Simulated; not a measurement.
# Au3La, PBE: a self-consistent calculation at fixed positions

Program: an electronic-structure code (development build), plane waves with its own PAW datasets. The cell is a known structure type with other elements put in, then strained and with its atoms displaced. It was generated, and needn't be a real material.

## Input

Lengths are in Å, energies in eV and positions fractional. Keys for the starting density, mixing and convergence are left out.

```yaml
crystal:
  lattice:
    - [4.422224, 0.036624, -0.000432]
    - [0.036624, 4.159738, 0.052732]
    - [-0.000432, 0.052732, 4.335807]
  atoms:
    - { symbol: Au, position: [0.001406, 0.520439, 0.475038] }
    - { symbol: Au, position: [0.517455, 0.016624, 0.498929] }
    - { symbol: Au, position: [0.488277, 0.497816, 0.951646] }
    - { symbol: La, position: [0.986523, 0.009424, 0.95806] }
kpoints:
  mp_grid: { grid: [4, 4, 4], shift: [0.0, 0.5, 0.0] }
magnetization:
  spin_polarized: false
scf:
  occupations: { method: fermi_dirac, width: 0.0109 }
  lower_state_search: "off"
hamiltonian:
  pseudopotentials: { kind: paw }
  xc: pbe
basis:
  ecutwfc: 420
```

## Result

- Free energy: -45699.4157 eV per cell, -11424.8539 eV per atom (its zero depends on the PAW datasets)
- Energy extrapolated to zero smearing: -45699.4148 eV per cell
- Valence electrons: 68
- k-points at the start of the run: 32
- Spin: not polarised

Electrons near each atom are the smooth valence density's integral over a sphere (radii in Å: Au 1.40, La 1.40). The spheres may overlap, only waves up to 11 Å⁻¹ are summed, and the values aren't ionic charges.

| Atom | Electrons |
|---|---|
| Au 1 | 17.94 |
| Au 2 | 17.91 |
| Au 3 | 17.93 |
| La 4 | 8.37 |

Long-wave Fourier components of the smooth valence density, as its integral over the cell times exp(-iG·r), in electrons:

| h k l | d, Å | Re | Im |
|---|---|---|---|
| 1 0 0 | 4.422 | -8.38 | 0.98 |
| 0 0 1 | 4.335 | -9.21 | 3.71 |
| 0 1 0 | 4.158 | -8.39 | -0.22 |
| 1 0 -1 | 3.096 | -7.48 | 2.55 |
| 1 0 1 | 3.095 | -7.17 | -6.01 |
| 1 1 0 | 3.055 | -7.39 | 5.32 |
| 0 1 1 | 3.039 | -7.16 | -1.35 |
| 1 -1 0 | 3.004 | -7.66 | -0.04 |
| 0 1 -1 | 2.964 | -7.77 | 0.04 |
| 1 1 1 | 2.519 | 31.0 | 2.69 |
| 1 -1 -1 | 2.490 | 31.3 | -3.11 |
| 1 1 -1 | 2.477 | 30.5 | -7.54 |
| 1 -1 1 | 2.448 | 29.8 | 6.95 |
| 2 0 0 | 2.211 | 26.4 | -0.41 |

This state isn't known to be the ground state.
